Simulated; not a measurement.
# Zr2P4, r2SCAN50: a self-consistent calculation at fixed positions

Program: an electronic-structure code (development build), plane waves with its own PAW datasets. The cell is a known structure type with other elements put in, at an estimated volume. It was generated, and needn't be a real material.

## Input

Lengths are in Å, energies in eV and positions fractional. Keys for the starting density, mixing and convergence are left out.

```yaml
crystal:
  lattice:
    - [0.0, 3.899713, 3.899713]
    - [3.899713, 0.0, 3.899713]
    - [3.899713, 3.899713, 0.0]
  atoms:
    - { symbol: Zr, position: [0.0, 0.0, 0.0] }
    - { symbol: Zr, position: [0.25, 0.25, 0.25] }
    - { symbol: P, position: [0.625, 0.625, 0.625] }
    - { symbol: P, position: [0.125, 0.625, 0.625] }
    - { symbol: P, position: [0.625, 0.625, 0.125] }
    - { symbol: P, position: [0.625, 0.125, 0.625] }
kpoints:
  mp_grid: { grid: [2, 2, 2], shift: [0, 0, 0] }
magnetization:
  spin_polarized: false
scf:
  occupations: { method: fermi_dirac }
hamiltonian:
  pseudopotentials: { kind: paw }
  xc: r2scan50
basis:
  ecutwfc: 500
```

## Result

The hybrid ran on the mesh above. Its free energy and density were then corrected to a 4×4×4 mesh, by adding the change that an r2SCAN run showed between the two meshes.

- Free energy: -11420.1783 eV per cell, -1903.3631 eV per atom (its zero depends on the PAW datasets)
- Valence electrons: 44
- k-points at the start of the run: 3
- Spin: not polarised

Electrons near each atom are the smooth valence density's integral over a sphere (radii in Å: Zr 1.40, P 1.39). The spheres may overlap, only waves up to 11 Å⁻¹ are summed, and the values aren't ionic charges.

| Atom | Electrons |
|---|---|
| Zr 1 | 9.66 |
| Zr 2 | 9.66 |
| P 3 | 4.25 |
| P 4 | 4.25 |
| P 5 | 4.25 |
| P 6 | 4.25 |

Long-wave Fourier components of the smooth valence density, as its integral over the cell times exp(-iG·r), in electrons:

| h k l | d, Å | Re | Im |
|---|---|---|---|
| 0 0 1 | 4.503 | 3.89 | -3.89 |
| 0 1 0 | 4.503 | 3.89 | -3.89 |
| 1 0 0 | 4.503 | 3.89 | -3.89 |
| 1 1 1 | 4.503 | 3.89 | 3.89 |
| 0 1 -1 | 2.757 | 10.3 | 0.00 |
| 1 0 -1 | 2.757 | 10.3 | 0.00 |
| 1 1 2 | 2.757 | 10.3 | 0.00 |
| 1 2 1 | 2.757 | 10.3 | 0.00 |
| 1 -1 0 | 2.757 | 10.3 | 0.00 |
| 2 1 1 | 2.757 | 10.3 | 0.00 |
| 0 1 2 | 2.352 | 5.22 | 5.22 |
| 0 2 1 | 2.352 | 5.22 | 5.22 |
| 1 0 2 | 2.352 | 5.22 | 5.22 |
| 1 1 -1 | 2.352 | 5.22 | -5.22 |

This state isn't known to be the ground state.
